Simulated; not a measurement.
# Si2Zn2P4, PBE: a self-consistent calculation at fixed positions

Program: an electronic-structure code (development build), plane waves with its own PAW datasets. The cell is a known structure type with other elements put in, then strained and with its atoms displaced. It was generated, and needn't be a real material.

## Input

Lengths are in Å, energies in eV and positions fractional. Keys for the starting density, mixing and convergence are left out.

```yaml
crystal:
  lattice:
    - [-0.14464, 5.470383, 0.084671]
    - [5.41193, -0.14464, 0.02751]
    - [2.606538, 2.579441, -5.287103]
  atoms:
    - { symbol: Si, position: [0.523019, 0.563937, 0.968884] }
    - { symbol: Si, position: [0.283273, 0.709993, 0.523267] }
    - { symbol: Zn, position: [0.98169, 0.005549, 0.996816] }
    - { symbol: Zn, position: [0.794984, 0.241827, 0.468977] }
    - { symbol: P, position: [0.411372, 0.39108, 0.755089] }
    - { symbol: P, position: [0.606273, 0.155389, 0.242513] }
    - { symbol: P, position: [0.895166, 0.851903, 0.743822] }
    - { symbol: P, position: [0.172087, 0.590387, 0.272856] }
kpoints:
  mp_grid: { grid: [4, 4, 4], shift: [0.0, 0.0, 0.5] }
magnetization:
  spin_polarized: false
scf:
  occupations: { method: fermi_dirac }
  lower_state_search: "off"
hamiltonian:
  pseudopotentials: { kind: paw }
  xc: pbe
basis:
  ecutwfc: 420
```

## Result

- Free energy: -10933.5940 eV per cell, -1366.6992 eV per atom (its zero depends on the PAW datasets)
- Energy extrapolated to zero smearing: -10933.5935 eV per cell
- Valence electrons: 52
- k-points at the start of the run: 32
- Spin: not polarised

Electrons near each atom are the smooth valence density's integral over a sphere (radii in Å: Si 1.40, Zn 1.40, P 1.39). The spheres may overlap, only waves up to 11 Å⁻¹ are summed, and the values aren't ionic charges.

| Atom | Electrons |
|---|---|
| Si 1 | 3.86 |
| Si 2 | 3.60 |
| Zn 3 | 11.29 |
| Zn 4 | 11.55 |
| P 5 | 4.82 |
| P 6 | 4.62 |
| P 7 | 4.86 |
| P 8 | 4.78 |

Long-wave Fourier components of the smooth valence density, as its integral over the cell times exp(-iG·r), in electrons:

| h k l | d, Å | Re | Im |
|---|---|---|---|
| 0 0 1 | 5.341 | -0.19 | -0.98 |
| 1 0 0 | 4.927 | 8.91 | 8.44 |
| 0 1 0 | 4.846 | 6.40 | -7.78 |
| 1 0 1 | 4.803 | 5.99 | -5.46 |
| 0 1 1 | 4.801 | 4.43 | 7.63 |
| 1 -1 0 | 3.949 | 0.97 | 5.27 |
| 1 1 1 | 3.744 | -0.01 | 0.99 |
| 1 -1 -1 | 3.198 | 17.5 | -11.6 |
| 1 -1 1 | 3.154 | 20.4 | 7.59 |
| 1 1 0 | 3.109 | 19.9 | 5.92 |
| 1 0 -1 | 3.027 | 4.03 | -5.58 |
| 1 1 2 | 3.024 | 17.6 | -5.16 |
| 0 1 -1 | 2.989 | 10.2 | 7.11 |
| 0 1 2 | 2.958 | 11.5 | -7.01 |

This state isn't known to be the ground state.
